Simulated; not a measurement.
# Bi2Zn2, r2SCAN: a self-consistent calculation at fixed positions

Program: an electronic-structure code (development build), plane waves with its own PAW datasets. The cell is strained, with displaced atoms. It was generated, and needn't be a real material.

## Input

Lengths are in Å, energies in eV and positions fractional. Keys for the starting density, mixing and convergence are left out.

```yaml
crystal:
  lattice:
    - [2.346362, 4.023358, 0.039871]
    - [-2.428677, 4.070883, 0.050024]
    - [-0.016368, 0.08367, 7.196774]
  atoms:
    - { symbol: Bi, position: [0.287946, 0.303144, 0.393543] }
    - { symbol: Bi, position: [0.708081, 0.610612, 0.880515] }
    - { symbol: Zn, position: [0.35276, 0.34561, 0.01536] }
    - { symbol: Zn, position: [0.647066, 0.692714, 0.506133] }
kpoints:
  mp_grid: { grid: [5, 4, 3], shift: [0.0, 0.5, 0.5] }
magnetization:
  spin_polarized: false
scf:
  occupations: { method: fermi_dirac }
  lower_state_search: "off"
hamiltonian:
  pseudopotentials: { kind: paw }
  xc: r2scan
basis:
  ecutwfc: 500
```

## Result

- Free energy: -31472.0221 eV per cell, -7868.0055 eV per atom (its zero depends on the PAW datasets)
- Energy extrapolated to zero smearing: -31471.9641 eV per cell
- Valence electrons: 54
- k-points at the start of the run: 30
- Spin: not polarised

Electrons near each atom are the smooth valence density's integral over a sphere (radii in Å: Bi 1.40, Zn 1.40). The spheres may overlap, only waves up to 11 Å⁻¹ are summed, and the values aren't ionic charges.

| Atom | Electrons |
|---|---|
| Bi 1 | 12.85 |
| Bi 2 | 12.83 |
| Zn 3 | 11.09 |
| Zn 4 | 11.13 |

Long-wave Fourier components of the smooth valence density, as its integral over the cell times exp(-iG·r), in electrons:

| h k l | d, Å | Re | Im |
|---|---|---|---|
| 0 0 1 | 7.195 | -0.75 | 0.17 |
| 0 1 0 | 4.148 | -20.3 | -2.07 |
| 1 0 0 | 4.076 | -16.7 | -0.07 |
| 1 1 0 | 4.046 | -21.1 | -2.75 |
| 0 1 1 | 3.618 | -15.5 | -7.46 |
| 0 0 2 | 3.598 | 21.0 | 15.9 |
| 0 1 -1 | 3.571 | 5.80 | -2.24 |
| 1 1 1 | 3.561 | 15.3 | 8.55 |
| 1 0 1 | 3.559 | -12.7 | -0.93 |
| 1 0 -1 | 3.535 | 12.6 | -1.01 |
| 1 1 -1 | 3.493 | -4.61 | 4.04 |
| 0 1 2 | 2.739 | -6.90 | -6.90 |
| 1 1 2 | 2.719 | -4.76 | -6.76 |
| 1 0 2 | 2.708 | -10.7 | -3.14 |

This state isn't known to be the ground state.
